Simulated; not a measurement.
# I4, PBE: a self-consistent calculation at fixed positions

Program: an electronic-structure code (development build), plane waves with its own PAW datasets. The cell is disordered. It was generated, and needn't be a real material.

## Input

Lengths are in Å, energies in eV and positions fractional. Keys for the starting density, mixing and convergence are left out.

```yaml
crystal:
  lattice:
    - [5.870374, -0.206151, 0.346984]
    - [0.287196, 6.564864, 0.056344]
    - [-0.134616, 1.45491, 4.929722]
  atoms:
    - { symbol: I, position: [0.405045, 0.470283, 0.36599] }
    - { symbol: I, position: [0.897372, 0.57773, 0.733031] }
    - { symbol: I, position: [0.904548, 0.140752, 0.360066] }
    - { symbol: I, position: [0.31623, 0.987891, 0.906628] }
kpoints:
  mp_grid: { grid: [3, 3, 4], shift: [0.5, 0.0, 0.5] }
magnetization:
  spin_polarized: false
scf:
  occupations: { method: fermi_dirac }
  lower_state_search: "off"
hamiltonian:
  pseudopotentials: { kind: paw }
  xc: pbe
basis:
  ecutwfc: 420
```

## Result

- Free energy: -30049.7819 eV per cell, -7512.4455 eV per atom (its zero depends on the PAW datasets)
- Energy extrapolated to zero smearing: -30049.6382 eV per cell
- Valence electrons: 68
- k-points at the start of the run: 18
- Spin: not polarised

Electrons near each atom are the smooth valence density's integral over a sphere (radii in Å: I 1.40). The spheres may overlap, only waves up to 11 Å⁻¹ are summed, and the values aren't ionic charges.

| Atom | Electrons |
|---|---|
| I 1 | 14.85 |
| I 2 | 14.88 |
| I 3 | 14.85 |
| I 4 | 14.89 |

Long-wave Fourier components of the smooth valence density, as its integral over the cell times exp(-iG·r), in electrons:

| h k l | d, Å | Re | Im |
|---|---|---|---|
| 0 1 0 | 6.289 | -3.46 | -6.09 |
| 1 0 0 | 5.883 | 5.70 | -4.50 |
| 0 0 1 | 4.920 | -7.80 | 0.50 |
| 0 1 1 | 4.571 | -0.90 | 7.20 |
| 1 1 0 | 4.303 | 4.39 | -8.64 |
| 1 -1 0 | 4.289 | 1.36 | -5.04 |
| 1 0 1 | 3.809 | -5.66 | -3.10 |
| 1 0 -1 | 3.740 | -3.82 | -16.1 |
| 1 1 1 | 3.644 | -3.11 | -40.5 |
| 1 -1 -1 | 3.575 | -39.7 | -1.20 |
| 0 1 -1 | 3.424 | 27.1 | 7.94 |
| 0 2 0 | 3.145 | 23.9 | -13.5 |
| 0 2 1 | 3.086 | 5.41 | 11.9 |
| 1 -1 1 | 2.974 | 14.4 | -29.7 |

This state isn't known to be the ground state.
